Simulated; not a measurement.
# Ir5Ce, r2SCAN: a self-consistent calculation at fixed positions

Program: an electronic-structure code (development build), plane waves with its own PAW datasets. The cell is a slab in vacuum. It was generated, and needn't be a real material.

## Input

Lengths are in Å, energies in eV and positions fractional. Keys for the starting density, mixing and convergence are left out.

```yaml
crystal:
  lattice:
    - [5.382565, 0.0, 0.0]
    - [-2.683657, -4.522313, 0.0]
    - [0.0, 0.0, 19.3586837]
  atoms:
    - { symbol: Ir, position: [0.347233, 0.661404, 0.44638497] }
    - { symbol: Ir, position: [0.683753, 0.308211, 0.43907944] }
    - { symbol: Ce, position: [0.011225, 0.07067, 0.44045245] }
    - { symbol: Ir, position: [0.461484, 0.975157, 0.56092056] }
    - { symbol: Ir, position: [0.994894, 0.492195, 0.55680582] }
    - { symbol: Ir, position: [0.600925, 0.564555, 0.55548185] }
kpoints:
  mp_grid: { grid: [4, 4, 1], shift: [0.5, 0.5, 0.0] }
magnetization:
  spin_polarized: false
scf:
  occupations: { method: fermi_dirac }
  lower_state_search: standard
hamiltonian:
  pseudopotentials: { kind: paw }
  xc: r2scan
efield:
  axis: 3
  dipole_correction: true
basis:
  ecutwfc: 500
```

## Result

- Free energy: -66326.7059 eV per cell, -11054.4510 eV per atom (its zero depends on the PAW datasets)
- Energy extrapolated to zero smearing: -66326.5283 eV per cell
- Valence electrons: 97
- k-points at the start of the run: 8
- Spin: not polarised

Electrons near each atom are the smooth valence density's integral over a sphere (radii in Å: Ir 1.40, Ce 1.40). The spheres may overlap, only waves up to 11 Å⁻¹ are summed, and the values aren't ionic charges.

| Atom | Electrons |
|---|---|
| Ir 1 | 15.91 |
| Ir 2 | 15.86 |
| Ce 3 | 9.41 |
| Ir 4 | 15.87 |
| Ir 5 | 16.04 |
| Ir 6 | 15.96 |

Long-wave Fourier components of the smooth valence density, as the integral over the cell of the density times exp(-iG·r), in electrons:

| h k l | d, Å | Re | Im |
|---|---|---|---|
| 0 0 1 | 19.359 | -89.2 | 1.81 |
| 0 0 2 | 9.679 | 68.0 | -3.49 |
| 0 0 3 | 6.453 | -39.1 | 4.79 |
| 0 0 4 | 4.840 | 9.20 | -5.44 |
| 1 0 0 | 4.629 | -15.9 | 5.92 |
| 1 -1 0 | 4.622 | -21.4 | 1.82 |
| 0 1 0 | 4.522 | -17.4 | 2.23 |
| 1 0 1 | 4.502 | 13.9 | -7.22 |
| 1 0 -1 | 4.502 | 15.6 | -3.48 |
| 1 -1 1 | 4.496 | 22.6 | -4.07 |
| 1 -1 -1 | 4.496 | 16.8 | 0.45 |
| 0 1 1 | 4.404 | 12.0 | -4.37 |
| 0 1 -1 | 4.404 | 20.6 | -0.21 |
| 1 0 2 | 4.176 | -9.68 | 7.03 |

This state isn't known to be the ground state. Spin polarisation was switched off, and a magnetic state may lie much lower.
